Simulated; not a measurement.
# Al2Ag6O8, r2SCAN: a self-consistent calculation at fixed positions

Program: an electronic-structure code (development build), plane waves with its own PAW datasets. The cell is a slab in vacuum. It was generated, and needn't be a real material.

## Input

Lengths are in Å, energies in eV and positions fractional. Keys for the starting density, mixing and convergence are left out.

```yaml
crystal:
  lattice:
    - [5.977403, 0.0, 0.0]
    - [0.243933, 5.926226, 0.0]
    - [0.0, 0.0, 22.08292097]
  atoms:
    - { symbol: Al, position: [0.99523, 0.023898, 0.47477482] }
    - { symbol: Al, position: [0.501677, 0.510466, 0.60656636] }
    - { symbol: Ag, position: [0.488058, 0.266795, 0.47997161] }
    - { symbol: Ag, position: [0.718399, 0.99422, 0.61372539] }
    - { symbol: Ag, position: [0.485449, 0.734426, 0.47152037] }
    - { symbol: Ag, position: [0.237229, 0.012627, 0.61508715] }
    - { symbol: Ag, position: [0.009865, 0.502676, 0.55152587] }
    - { symbol: Ag, position: [0.006803, 0.471281, 0.40452892] }
    - { symbol: O, position: [0.332096, 0.335221, 0.56660646] }
    - { symbol: O, position: [0.844045, 0.168937, 0.51552271] }
    - { symbol: O, position: [0.647309, 0.673334, 0.57170515] }
    - { symbol: O, position: [0.15669, 0.844823, 0.52599393] }
    - { symbol: O, position: [0.365996, 0.673182, 0.39219234] }
    - { symbol: O, position: [0.860665, 0.867342, 0.42789247] }
    - { symbol: O, position: [0.661002, 0.350078, 0.38491285] }
    - { symbol: O, position: [0.129806, 0.146612, 0.43423618] }
kpoints:
  mp_grid: { grid: [3, 3, 1], shift: [0.0, 0.5, 0.0] }
magnetization:
  spin_polarized: false
scf:
  occupations: { method: cold, width: 0.0257 }
  lower_state_search: "off"
hamiltonian:
  pseudopotentials: { kind: paw }
  xc: r2scan
efield:
  axis: 3
  dipole_correction: true
basis:
  ecutwfc: 500
```

## Result

- Free energy: -51231.4470 eV per cell, -3201.9654 eV per atom (its zero depends on the PAW datasets)
- Energy extrapolated to zero smearing: -51231.4468 eV per cell
- Valence electrons: 168
- k-points at the start of the run: 5
- Spin: not polarised

Electrons near each atom are the smooth valence density's integral over a sphere (radii in Å: Al 1.40, Ag 1.40, O 0.95). The spheres may overlap, only waves up to 11 Å⁻¹ are summed, and the values aren't ionic charges.

| Atom | Electrons |
|---|---|
| Al 1 | 7.56 |
| Al 2 | 4.04 |
| Ag 3 | 17.88 |
| Ag 4 | 17.88 |
| Ag 5 | 17.99 |
| Ag 6 | 17.89 |
| Ag 7 | 17.92 |
| Ag 8 | 17.73 |
| O 9 | 5.72 |
| O 10 | 5.78 |
| O 11 | 5.81 |
| O 12 | 5.63 |
| O 13 | 5.35 |
| O 14 | 5.58 |
| O 15 | 5.25 |
| O 16 | 5.81 |

Long-wave Fourier components of the smooth valence density, as its integral over the cell times exp(-iG·r), in electrons:

| h k l | d, Å | Re | Im |
|---|---|---|---|
| 0 0 1 | 22.083 | -147 | 9.52 |
| 0 0 2 | 11.041 | 92.7 | -12.4 |
| 0 0 3 | 7.361 | -29.9 | 6.86 |
| 1 0 0 | 5.972 | -1.02 | -4.30 |
| 0 1 0 | 5.926 | -1.09 | -3.66 |
| 1 0 1 | 5.765 | 2.98 | 1.99 |
| 1 0 -1 | 5.765 | 1.16 | 6.53 |
| 0 1 1 | 5.724 | 3.22 | 27.4 |
| 0 1 -1 | 5.724 | 4.97 | -21.0 |
| 0 0 4 | 5.521 | -17.2 | 3.52 |
| 1 0 2 | 5.253 | -6.43 | -2.39 |
| 1 0 -2 | 5.253 | -4.14 | -5.76 |
| 0 1 2 | 5.222 | -9.50 | -36.1 |
| 0 1 -2 | 5.222 | -12.0 | 31.6 |

This state isn't known to be the ground state.
